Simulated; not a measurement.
# ZnPtC6N6, r2SCAN: a self-consistent calculation at fixed positions

Program: an electronic-structure code (development build), plane waves with its own PAW datasets. The cell is strained, with displaced atoms. It was generated, and needn't be a real material.

## Input

Lengths are in Å, energies in eV and positions fractional. Keys for the starting density, mixing and convergence are left out.

```yaml
crystal:
  lattice:
    - [0.09012614, 5.35764811, 5.39116619]
    - [5.51058021, -0.0736053, 5.55489763]
    - [5.5113974, 5.52219674, -0.0744225]
  atoms:
    - { symbol: Zn, position: [0.49686013, 0.50060585, 0.50071248] }
    - { symbol: Pt, position: [0.99831708, 0.00538772, 0.99672107] }
    - { symbol: C, position: [0.19519979, 0.19321896, 0.80539612] }
    - { symbol: C, position: [0.79955795, 0.80660918, 0.20340318] }
    - { symbol: C, position: [0.80561518, 0.1924236, 0.19552218] }
    - { symbol: C, position: [0.19727409, 0.80071621, 0.81293236] }
    - { symbol: C, position: [0.19237336, 0.80847285, 0.190437] }
    - { symbol: C, position: [0.80278882, 0.18921195, 0.81035732] }
    - { symbol: "N", position: [0.29589218, 0.29663278, 0.70366162] }
    - { symbol: "N", position: [0.69600689, 0.70458857, 0.29987419] }
    - { symbol: "N", position: [0.70472931, 0.29675352, 0.29630937] }
    - { symbol: "N", position: [0.2951578, 0.70010316, 0.70913037] }
    - { symbol: "N", position: [0.29991925, 0.70248647, 0.29612939] }
    - { symbol: "N", position: [0.70182025, 0.29796559, 0.70672355] }
kpoints:
  mp_grid: { grid: [3, 3, 3], shift: [0.0, 0.5, 0.5] }
magnetization:
  spin_polarized: false
scf:
  occupations: { method: fermi_dirac }
  lower_state_search: "off"
hamiltonian:
  pseudopotentials: { kind: paw }
  xc: r2scan
basis:
  ecutwfc: 500
```

## Result

- Free energy: -19675.9388 eV per cell, -1405.4242 eV per atom (its zero depends on the PAW datasets)
- Energy extrapolated to zero smearing: -19675.9388 eV per cell
- Valence electrons: 84
- k-points at the start of the run: 14
- Spin: not polarised

Electrons near each atom are the smooth valence density's integral over a sphere (radii in Å: Zn 1.40, Pt 1.40, C 1.06, N 1.02). The spheres may overlap, only waves up to 11 Å⁻¹ are summed, and the values aren't ionic charges.

| Atom | Electrons |
|---|---|
| Zn 1 | 11.03 |
| Pt 2 | 17.24 |
| C 3 | 4.72 |
| C 4 | 4.65 |
| C 5 | 4.74 |
| C 6 | 4.75 |
| C 7 | 4.55 |
| C 8 | 4.75 |
| N 9 | 5.40 |
| N 10 | 5.38 |
| N 11 | 5.41 |
| N 12 | 5.42 |
| N 13 | 5.29 |
| N 14 | 5.40 |

Long-wave Fourier components of the smooth valence density, as its integral over the cell times exp(-iG·r), in electrons:

| h k l | d, Å | Re | Im |
|---|---|---|---|
| 0 0 1 | 6.423 | 4.40 | 0.35 |
| 0 1 0 | 6.421 | 4.11 | -0.45 |
| 1 1 1 | 6.309 | 4.22 | -0.13 |
| 1 0 0 | 6.171 | 3.55 | -0.04 |
| 1 1 0 | 5.506 | 44.1 | -0.18 |
| 1 0 1 | 5.472 | 44.1 | 0.35 |
| 0 1 1 | 5.465 | 44.0 | -0.58 |
| 0 1 -1 | 3.969 | 14.3 | -0.48 |
| 1 2 1 | 3.912 | 14.3 | -0.45 |
| 1 1 2 | 3.900 | 14.2 | 0.51 |
| 1 0 -1 | 3.846 | 13.9 | -0.40 |
| 1 -1 0 | 3.834 | 14.1 | 1.29 |
| 2 1 1 | 3.799 | 14.1 | -0.05 |
| 1 2 0 | 3.367 | 3.57 | -0.70 |

This state isn't known to be the ground state.
